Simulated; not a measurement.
# TeO2Dy2, r2SCAN: a self-consistent calculation at fixed positions

Program: an electronic-structure code (development build), plane waves with its own PAW datasets. The cell is disordered. It was generated, and needn't be a real material.

## Input

Lengths are in Å, energies in eV and positions fractional. Keys for the starting density, mixing and convergence are left out.

```yaml
crystal:
  lattice:
    - [4.888659, 0.726959, -0.675694]
    - [-0.29173, 4.470009, 0.096287]
    - [0.396046, 0.421209, 4.713791]
  atoms:
    - { symbol: Te, position: [0.046059, 0.086922, 0.130251] }
    - { symbol: O, position: [0.483501, 0.065447, 0.268413] }
    - { symbol: O, position: [0.744135, 0.359591, 0.418612] }
    - { symbol: Dy, position: [0.227665, 0.51841, 0.496047] }
    - { symbol: Dy, position: [0.713661, 0.652694, 0.916877] }
kpoints:
  mp_grid: { grid: [4, 4, 4], shift: [0.5, 0.5, 0.0] }
magnetization:
  spin_polarized: false
scf:
  occupations: { method: fermi_dirac }
  lower_state_search: standard
hamiltonian:
  pseudopotentials: { kind: paw }
  xc: r2scan
basis:
  ecutwfc: 500
```

## Result

- Free energy: -29359.2283 eV per cell, -5871.8457 eV per atom (its zero depends on the PAW datasets)
- Energy extrapolated to zero smearing: -29358.9090 eV per cell
- Valence electrons: 68
- k-points at the start of the run: 32
- Spin: not polarised

Electrons near each atom are the smooth valence density's integral over a sphere (radii in Å: Te 1.40, O 0.95, Dy 1.40). The spheres may overlap, only waves up to 11 Å⁻¹ are summed, and the values aren't ionic charges.

| Atom | Electrons |
|---|---|
| Te 1 | 14.24 |
| O 2 | 5.49 |
| O 3 | 5.54 |
| Dy 4 | 17.84 |
| Dy 5 | 17.84 |

Long-wave Fourier components of the smooth valence density, as its integral over the cell times exp(-iG·r), in electrons:

| h k l | d, Å | Re | Im |
|---|---|---|---|
| 1 0 0 | 4.967 | 5.37 | 1.05 |
| 0 0 1 | 4.718 | 1.08 | -9.71 |
| 0 1 0 | 4.441 | -12.6 | 2.05 |
| 1 0 -1 | 3.506 | 10.5 | 23.4 |
| 1 1 0 | 3.457 | -3.26 | -5.77 |
| 0 1 1 | 3.423 | 1.94 | -4.92 |
| 1 0 1 | 3.341 | -4.25 | 14.8 |
| 1 -1 0 | 3.181 | 10.8 | 4.90 |
| 0 1 -1 | 3.072 | 26.3 | 19.6 |
| 1 1 1 | 2.858 | -5.16 | -28.3 |
| 1 -1 -1 | 2.781 | 21.0 | -15.8 |
| 1 1 -1 | 2.724 | -5.22 | -15.9 |
| 1 -1 1 | 2.514 | 20.3 | -6.03 |
| 2 0 0 | 2.483 | -13.8 | -11.7 |

This state isn't known to be the ground state.
